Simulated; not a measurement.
# Ca6SnGeO2, PBE: a self-consistent calculation at fixed positions

Program: an electronic-structure code (development build), plane waves with its own PAW datasets. The cell is a crystal's, with a point defect. It was generated, and needn't be a real material.

## Input

Lengths are in Å, energies in eV and positions fractional. Keys for the starting density, mixing and convergence are left out.

```yaml
crystal:
  lattice:
    - [-3.263629, 3.386597, 4.696495]
    - [3.305173, -3.331789, 4.687115]
    - [3.301128, 3.369287, -4.657739]
  atoms:
    - { symbol: Ca, position: [0.303429, 0.259938, 0.011449] }
    - { symbol: Ca, position: [0.750371, 0.705143, 0.98533] }
    - { symbol: Ca, position: [0.225102, 0.273833, 0.443191] }
    - { symbol: Ca, position: [0.223107, 0.728023, 0.977404] }
    - { symbol: Ca, position: [0.742938, 0.757177, 0.522488] }
    - { symbol: Ca, position: [0.775393, 0.286802, 0.068929] }
    - { symbol: Sn, position: [0.235174, 0.778251, 0.474035] }
    - { symbol: Ge, position: [0.739124, 0.230065, 0.474649] }
    - { symbol: O, position: [0.996715, 0.034845, 0.029435] }
    - { symbol: O, position: [0.443784, 0.426612, 0.904069] }
kpoints:
  mp_grid: { grid: [3, 4, 4], shift: [0.0, 0.5, 0.0] }
magnetization:
  spin_polarized: false
scf:
  occupations: { method: fermi_dirac }
  lower_state_search: "off"
hamiltonian:
  pseudopotentials: { kind: paw }
  xc: pbe
total_charge: -1
basis:
  ecutwfc: 420
```

## Result

- Free energy: -22353.3040 eV per cell, -2235.3304 eV per atom (its zero depends on the PAW datasets)
- Energy extrapolated to zero smearing: -22353.2367 eV per cell
- Valence electrons: 101
- k-points at the start of the run: 24
- Spin: not polarised

Electrons near each atom are the smooth valence density's integral over a sphere (radii in Å: Ca 1.40, Sn 1.40, Ge 1.40, O 0.95). The spheres may overlap, only waves up to 11 Å⁻¹ are summed, and the values aren't ionic charges.

| Atom | Electrons |
|---|---|
| Ca 1 | 8.87 |
| Ca 2 | 8.62 |
| Ca 3 | 8.94 |
| Ca 4 | 8.59 |
| Ca 5 | 8.61 |
| Ca 6 | 8.75 |
| Sn 7 | 12.46 |
| Ge 8 | 12.91 |
| O 9 | 5.73 |
| O 10 | 5.73 |

Long-wave Fourier components of the smooth valence density, as its integral over the cell times exp(-iG·r), in electrons:

| h k l | d, Å | Re | Im |
|---|---|---|---|
| 1 0 0 | 5.512 | 1.51 | -0.60 |
| 0 1 -1 | 5.453 | 1.45 | 1.02 |
| 0 1 0 | 5.424 | -2.46 | -4.65 |
| 1 0 -1 | 5.379 | -0.45 | 1.80 |
| 0 0 1 | 4.750 | 1.72 | -5.21 |
| 1 -1 0 | 4.697 | 2.08 | -3.57 |
| 1 1 -1 | 4.691 | 2.88 | 4.45 |
| 1 -1 1 | 3.378 | 16.6 | 1.87 |
| 1 1 0 | 3.362 | 14.8 | 4.02 |
| 2 0 -1 | 3.322 | 17.6 | 4.85 |
| 0 2 -1 | 3.316 | 14.5 | -9.66 |
| 1 1 -2 | 3.314 | 16.5 | 0.28 |
| 1 -1 -1 | 3.303 | 15.1 | -9.18 |
| 1 0 1 | 2.888 | 0.76 | -6.92 |

This state isn't known to be the ground state.
